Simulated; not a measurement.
# Si2Pt2Th, r2SCAN with spin-orbit coupling: a self-consistent calculation at fixed positions

Program: an electronic-structure code (development build), plane waves with its own PAW datasets. The cell is strained, with displaced atoms. It was generated, and needn't be a real material.

## Input

Lengths are in Å, energies in eV and positions fractional. Keys for the starting density, mixing and convergence are left out.

```yaml
crystal:
  lattice:
    - [0.171885, 4.273694, 0.046296]
    - [4.310925, 0.171885, 0.071756]
    - [2.158905, 2.169562, -4.978642]
  atoms:
    - { symbol: Si, position: [0.375629, 0.388753, 0.242049] }
    - { symbol: Si, position: [0.611742, 0.628316, 0.745325] }
    - { symbol: Pt, position: [0.733448, 0.2496, 0.500812] }
    - { symbol: Pt, position: [0.245655, 0.735636, 0.512725] }
    - { symbol: Th, position: [0.004071, 0.999994, 0.99839] }
kpoints:
  mp_grid: { grid: [5, 5, 4], shift: [0.5, 0.5, 0.0] }
magnetization:
  noncollinear: true
  spin_orbit: true
scf:
  occupations: { method: gaussian, width: 0.0171 }
hamiltonian:
  pseudopotentials: { kind: paw_fr }
  xc: r2scan
basis:
  ecutwfc: 500
```

## Result

- Free energy: -39520.0486 eV per cell, -7904.0097 eV per atom (its zero depends on the PAW datasets)
- Energy extrapolated to zero smearing: -39520.0482 eV per cell
- Valence electrons: 56
- k-points at the start of the run: 51
- Spin: spinor wavefunctions, with every site's spin moment under 0.01 μB

Electrons near each atom are the smooth valence density's integral over a sphere (radii in Å: Si 1.40, Pt 1.40, Th 1.40). The spheres may overlap, only waves up to 11 Å⁻¹ are summed, and the values aren't ionic charges.

| Atom | Electrons |
|---|---|
| Si 1 | 3.65 |
| Si 2 | 3.80 |
| Pt 3 | 17.23 |
| Pt 4 | 17.24 |
| Th 5 | 8.44 |

Long-wave Fourier components of the smooth valence density, as its integral over the cell times exp(-iG·r), in electrons:

| h k l | d, Å | Re | Im |
|---|---|---|---|
| 0 0 1 | 5.035 | -22.0 | 1.36 |
| 0 1 0 | 4.000 | 1.97 | 0.10 |
| 1 0 0 | 3.953 | 2.05 | -0.36 |
| 0 1 1 | 3.909 | 3.39 | 0.11 |
| 1 0 1 | 3.898 | 5.26 | -0.26 |
| 1 1 1 | 3.155 | -16.1 | -1.59 |
| 1 -1 0 | 2.913 | -15.8 | -0.30 |
| 1 1 0 | 2.720 | 22.7 | 2.13 |
| 0 1 -1 | 2.687 | 5.45 | 0.02 |
| 1 0 -1 | 2.662 | 3.75 | -0.11 |
| 1 1 2 | 2.629 | 21.6 | 0.49 |
| 1 0 2 | 2.613 | 1.44 | 0.14 |
| 0 1 2 | 2.606 | 4.13 | 0.07 |
| 1 -1 1 | 2.531 | 20.4 | -0.46 |

This state isn't known to be the ground state.
